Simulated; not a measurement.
# Pd5I2Al, PBE: a self-consistent calculation at fixed positions

Program: an electronic-structure code (development build), plane waves with its own PAW datasets. The cell matches entry 1527794 of the Crystallography Open Database, at 0.970 times its volume per atom.

## Input

Lengths are in Å, energies in eV and positions fractional. Keys for the starting density, mixing and convergence are left out.

```yaml
crystal:
  lattice:
    - [0.0, 4.01128, 0.0]
    - [4.01128, 0.0, 0.0]
    - [2.00564, 2.00564, -9.681223]
  atoms:
    - { symbol: Pd, position: [0.0, 0.0, 0.0] }
    - { symbol: I, position: [0.18277, 0.18277, 0.63446] }
    - { symbol: I, position: [0.81723, 0.81723, 0.36554] }
    - { symbol: Pd, position: [0.58894, 0.08894, 0.82212] }
    - { symbol: Pd, position: [0.08894, 0.58894, 0.82212] }
    - { symbol: Pd, position: [0.41106, 0.91106, 0.17788] }
    - { symbol: Pd, position: [0.91106, 0.41106, 0.17788] }
    - { symbol: Al, position: [0.5, 0.5, 0.0] }
kpoints:
  mp_grid: { grid: [5, 5, 2], shift: [0.0, 0.0, 0.0] }
magnetization:
  spin_polarized: false
scf:
  occupations: { method: fermi_dirac }
  lower_state_search: "off"
hamiltonian:
  pseudopotentials: { kind: paw }
  xc: pbe
basis:
  ecutwfc: 420
```

## Result

- Free energy: -50430.7083 eV per cell, -6303.8385 eV per atom (its zero depends on the PAW datasets)
- Energy extrapolated to zero smearing: -50430.6651 eV per cell
- Valence electrons: 127
- k-points at the start of the run: 18
- Spin: not polarised

Electrons near each atom are the smooth valence density's integral over a sphere (radii in Å: Pd 1.40, I 1.40, Al 1.40). The spheres may overlap, only waves up to 11 Å⁻¹ are summed, and the values aren't ionic charges.

| Atom | Electrons |
|---|---|
| Pd 1 | 17.56 |
| I 2 | 15.15 |
| I 3 | 15.15 |
| Pd 4 | 17.47 |
| Pd 5 | 17.47 |
| Pd 6 | 17.47 |
| Pd 7 | 17.47 |
| Al 8 | 2.30 |

Long-wave Fourier components of the smooth valence density, as its integral over the cell times exp(-iG·r), in electrons:

| h k l | d, Å | Re | Im |
|---|---|---|---|
| 0 0 1 | 9.681 | 28.6 | 0.00 |
| 0 0 2 | 4.841 | -23.7 | 0.00 |
| 0 1 0 | 3.928 | 22.6 | 0.00 |
| 0 1 1 | 3.928 | 22.7 | 0.00 |
| 1 0 0 | 3.928 | 22.6 | 0.00 |
| 1 0 1 | 3.928 | 22.7 | 0.00 |
| 0 1 2 | 3.407 | -9.23 | 0.00 |
| 0 1 -1 | 3.407 | -9.23 | 0.00 |
| 1 0 2 | 3.407 | -9.23 | 0.00 |
| 1 0 -1 | 3.407 | -9.23 | 0.00 |
| 0 0 3 | 3.227 | -17.6 | 0.00 |
| 1 1 1 | 2.836 | -13.9 | 0.00 |
| 1 -1 0 | 2.836 | -13.9 | 0.00 |
| 0 1 3 | 2.786 | 26.8 | 0.00 |

This state isn't known to be the ground state.
